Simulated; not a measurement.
# CSnH2, a composed functional: a self-consistent calculation at fixed positions

Program: an electronic-structure code (development build), plane waves with its own PAW datasets. The system is an isolated atom, molecule or cluster in a periodic box.

## Input

Lengths are in Å, energies in eV and positions fractional. Keys for the starting density, mixing and convergence are left out.

```yaml
crystal:
  lattice:
    - [12.798853, 0.0, 0.0]
    - [0.0, 13.003024, 0.0]
    - [0.0, 0.0, 10.166564]
  atoms:
    - { symbol: C, position: [0.563335695, 0.436598248, 0.49271398] }
    - { symbol: Sn, position: [0.470835758, 0.52932672, 0.503560893] }
    - { symbol: H, position: [0.619666819, 0.374361271, 0.478807641] }
    - { symbol: H, position: [0.380333181, 0.625638729, 0.521192359] }
kpoints:
  mp_grid: { grid: [1, 1, 1], shift: [0, 0, 0] }
magnetization:
  spin_polarized: false
scf:
  occupations: { method: fermi_dirac }
hamiltonian:
  pseudopotentials: { kind: paw }
  xc:
    exchange: hjs_pbesol
    correlation: pbesol
    exx: { coeff: 0.273, omega: 0.199 }
basis:
  ecutwfc: 420
```

## Result

- Free energy: -6248.9978 eV per cell, -1562.2495 eV per atom (its zero depends on the PAW datasets)
- Valence electrons: 20
- k-points at the start of the run: 1
- Spin: not polarised

Electrons near each atom are the smooth valence density's integral over a sphere (radii in Å: C 1.06, Sn 1.40, H 0.66). The spheres may overlap, only waves up to 11 Å⁻¹ are summed, and the values aren't ionic charges.

| Atom | Electrons |
|---|---|
| C 1 | 4.08 |
| Sn 2 | 12.89 |
| H 3 | 0.82 |
| H 4 | 0.60 |

Long-wave Fourier components of the smooth valence density, as its integral over the cell times exp(-iG·r), in electrons:

| h k l | d, Å | Re | Im |
|---|---|---|---|
| 0 1 0 | 13.003 | -18.3 | 0.81 |
| 1 0 0 | 12.799 | -18.3 | -0.80 |
| 0 0 1 | 10.167 | -18.9 | 0.11 |
| 1 1 0 | 9.121 | 18.6 | -0.01 |
| 1 -1 0 | 9.121 | 15.0 | 1.65 |
| 0 1 1 | 8.009 | 17.0 | -0.89 |
| 0 1 -1 | 8.009 | 17.5 | -0.68 |
| 1 0 1 | 7.961 | 17.5 | 0.67 |
| 1 0 -1 | 7.961 | 17.0 | 0.88 |
| 1 1 1 | 6.789 | -17.6 | 0.12 |
| 1 1 -1 | 6.789 | -17.7 | -0.09 |
| 1 -1 1 | 6.789 | -14.6 | -1.51 |
| 1 -1 -1 | 6.789 | -13.7 | -1.73 |
| 0 2 0 | 6.502 | 14.0 | -1.62 |

This state isn't known to be the ground state.
